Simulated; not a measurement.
# Tb2NiO4, r2SCAN: a self-consistent calculation at fixed positions

Program: an electronic-structure code (development build), plane waves with its own PAW datasets. The cell is a known structure type with other elements put in, then strained and with its atoms displaced. It was generated, and needn't be a real material.

## Input

Lengths are in Å, energies in eV and positions fractional. Keys for the starting density, mixing and convergence are left out.

```yaml
crystal:
  lattice:
    - [-0.105103, 3.77831, 0.059363]
    - [3.873287, -0.105103, 0.055591]
    - [1.793141, 1.73948, -6.01765]
  atoms:
    - { symbol: Tb, position: [0.393108, 0.315846, 0.281898] }
    - { symbol: Tb, position: [0.627493, 0.658133, 0.752753] }
    - { symbol: Ni, position: [0.990041, 0.974448, 0.996235] }
    - { symbol: O, position: [0.52191, 0.978956, 0.012098] }
    - { symbol: O, position: [0.006818, 0.521343, 0.96855] }
    - { symbol: O, position: [0.195995, 0.160988, 0.607284] }
    - { symbol: O, position: [0.812026, 0.834049, 0.334121] }
kpoints:
  mp_grid: { grid: [5, 5, 3], shift: [0.0, 0.0, 0.0] }
magnetization:
  spin_polarized: false
scf:
  occupations: { method: fermi_dirac, width: 0.0181 }
  lower_state_search: standard
hamiltonian:
  pseudopotentials: { kind: paw }
  xc: r2scan
basis:
  ecutwfc: 500
```

## Result

- Free energy: -28029.5876 eV per cell, -4004.2268 eV per atom (its zero depends on the PAW datasets)
- Energy extrapolated to zero smearing: -28029.5843 eV per cell
- Valence electrons: 80
- k-points at the start of the run: 38
- Spin: not polarised

Electrons near each atom are the smooth valence density's integral over a sphere (radii in Å: Tb 1.40, Ni 1.38, O 0.95). The spheres may overlap, only waves up to 11 Å⁻¹ are summed, and the values aren't ionic charges.

| Atom | Electrons |
|---|---|
| Tb 1 | 16.94 |
| Tb 2 | 16.80 |
| Ni 3 | 18.68 |
| O 4 | 5.82 |
| O 5 | 5.80 |
| O 6 | 5.69 |
| O 7 | 5.62 |

Long-wave Fourier components of the smooth valence density, as its integral over the cell times exp(-iG·r), in electrons:

| h k l | d, Å | Re | Im |
|---|---|---|---|
| 0 0 1 | 6.071 | 17.5 | 0.01 |
| 0 1 0 | 3.718 | 7.17 | 2.77 |
| 0 1 1 | 3.653 | -4.55 | 3.83 |
| 1 0 0 | 3.637 | -1.27 | 2.54 |
| 1 0 1 | 3.570 | 3.76 | 6.56 |
| 0 0 2 | 3.035 | -1.35 | 6.22 |
| 0 1 -1 | 2.840 | 24.7 | 9.46 |
| 1 0 -1 | 2.806 | 21.1 | 2.14 |
| 1 -1 0 | 2.779 | 33.4 | -3.89 |
| 0 1 2 | 2.754 | 18.9 | -3.30 |
| 1 0 2 | 2.715 | 22.3 | -3.71 |
| 1 1 1 | 2.628 | 32.7 | 2.91 |
| 1 -1 -1 | 2.529 | 3.26 | 0.85 |
| 1 -1 1 | 2.525 | -7.35 | 0.83 |

This state isn't known to be the ground state.
